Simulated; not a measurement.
# Ge8Pr4Ag4, r2SCAN +U: a self-consistent calculation at fixed positions

Program: an electronic-structure code (development build), plane waves with its own PAW datasets. The cell is a known structure type with other elements put in, then strained and with its atoms displaced. It was generated, and needn't be a real material.

## Input

Lengths are in Å, energies in eV and positions fractional. Keys for the starting density, mixing and convergence are left out.

```yaml
crystal:
  lattice:
    - [20.749906, 0.009704, -0.005258]
    - [0.00185, 3.949473, 0.001209]
    - [-0.001017, 0.001228, 4.013015]
  atoms:
    - { symbol: Ge, position: [0.009823, 0.301651, 0.276733] }
    - { symbol: Ge, position: [0.500734, 0.652775, 0.694381] }
    - { symbol: Ge, position: [0.497085, 0.247225, 0.32689] }
    - { symbol: Ge, position: [0.002047, 0.778437, 0.833836] }
    - { symbol: Pr, position: [0.105567, 0.239854, 0.679452] }
    - { symbol: Pr, position: [0.38233, 0.765179, 0.302381] }
    - { symbol: Pr, position: [0.609553, 0.190333, 0.796139] }
    - { symbol: Pr, position: [0.890054, 0.822696, 0.266012] }
    - { symbol: Ag, position: [0.253701, 0.296741, 0.305803] }
    - { symbol: Ag, position: [0.249025, 0.716829, 0.728573] }
    - { symbol: Ag, position: [0.758355, 0.285668, 0.237603] }
    - { symbol: Ag, position: [0.743087, 0.704674, 0.801147] }
    - { symbol: Ge, position: [0.343783, 0.26731, 0.731245] }
    - { symbol: Ge, position: [0.178188, 0.773451, 0.234114] }
    - { symbol: Ge, position: [0.835731, 0.270965, 0.750607] }
    - { symbol: Ge, position: [0.660599, 0.731643, 0.269297] }
kpoints:
  mp_grid: { grid: [1, 5, 5], shift: [0.5, 0.5, 0.0] }
magnetization:
  spin_polarized: false
scf:
  occupations: { method: fermi_dirac }
hamiltonian:
  pseudopotentials: { kind: paw }
  xc: r2scan
  hubbard:
    projectors: all-electron-ortho-atomic
    sites: [{ species: Pr, l: f, u_eff: 2.22 }]
basis:
  ecutwfc: 500
```

## Result

- Free energy: -92627.1490 eV per cell, -5789.1968 eV per atom (its zero depends on the PAW datasets)
- Energy extrapolated to zero smearing: -92626.9575 eV per cell
- Valence electrons: 240
- k-points at the start of the run: 13
- Spin: not polarised

Electrons near each atom are the smooth valence density's integral over a sphere (radii in Å: Ge 1.40, Pr 1.40, Ag 1.40). The spheres may overlap, only waves up to 11 Å⁻¹ are summed, and the values aren't ionic charges.

| Atom | Electrons |
|---|---|
| Ge 1 | 13.09 |
| Ge 2 | 13.14 |
| Ge 3 | 13.13 |
| Ge 4 | 12.98 |
| Pr 5 | 10.54 |
| Pr 6 | 10.52 |
| Pr 7 | 10.47 |
| Pr 8 | 10.44 |
| Ag 9 | 18.48 |
| Ag 10 | 18.46 |
| Ag 11 | 18.36 |
| Ag 12 | 18.35 |
| Ge 13 | 13.15 |
| Ge 14 | 13.19 |
| Ge 15 | 13.12 |
| Ge 16 | 13.04 |

Eigenvalues of the Hubbard occupation matrices (for one spin):

- Pr 5 4f: 0.01 0.02 0.02 0.02 0.03 0.04 0.94
- Pr 6 4f: 0.01 0.01 0.02 0.02 0.03 0.04 0.93
- Pr 7 4f: 0.01 0.01 0.02 0.02 0.03 0.04 0.94
- Pr 8 4f: 0.01 0.01 0.02 0.02 0.03 0.03 0.95

Long-wave Fourier components of the smooth valence density, as its integral over the cell times exp(-iG·r), in electrons:

| h k l | d, Å | Re | Im |
|---|---|---|---|
| 1 0 0 | 20.750 | -1.51 | -1.85 |
| 2 0 0 | 10.375 | -36.3 | 1.25 |
| 3 0 0 | 6.917 | 2.30 | -0.29 |
| 4 0 0 | 5.188 | 52.0 | -4.89 |
| 5 0 0 | 4.150 | 5.64 | -7.53 |
| 0 0 1 | 4.013 | -12.5 | -1.24 |
| 0 1 0 | 3.950 | -17.4 | -1.87 |
| 1 0 -1 | 3.940 | 12.3 | 19.7 |
| 1 0 1 | 3.940 | 10.8 | 13.7 |
| 1 1 0 | 3.881 | 7.42 | 0.37 |
| 1 -1 0 | 3.879 | 5.09 | 0.43 |
| 2 0 -1 | 3.743 | 3.56 | -5.74 |
| 2 0 1 | 3.742 | -12.0 | -1.16 |
| 2 1 0 | 3.692 | 22.3 | -6.29 |

This state isn't known to be the ground state.
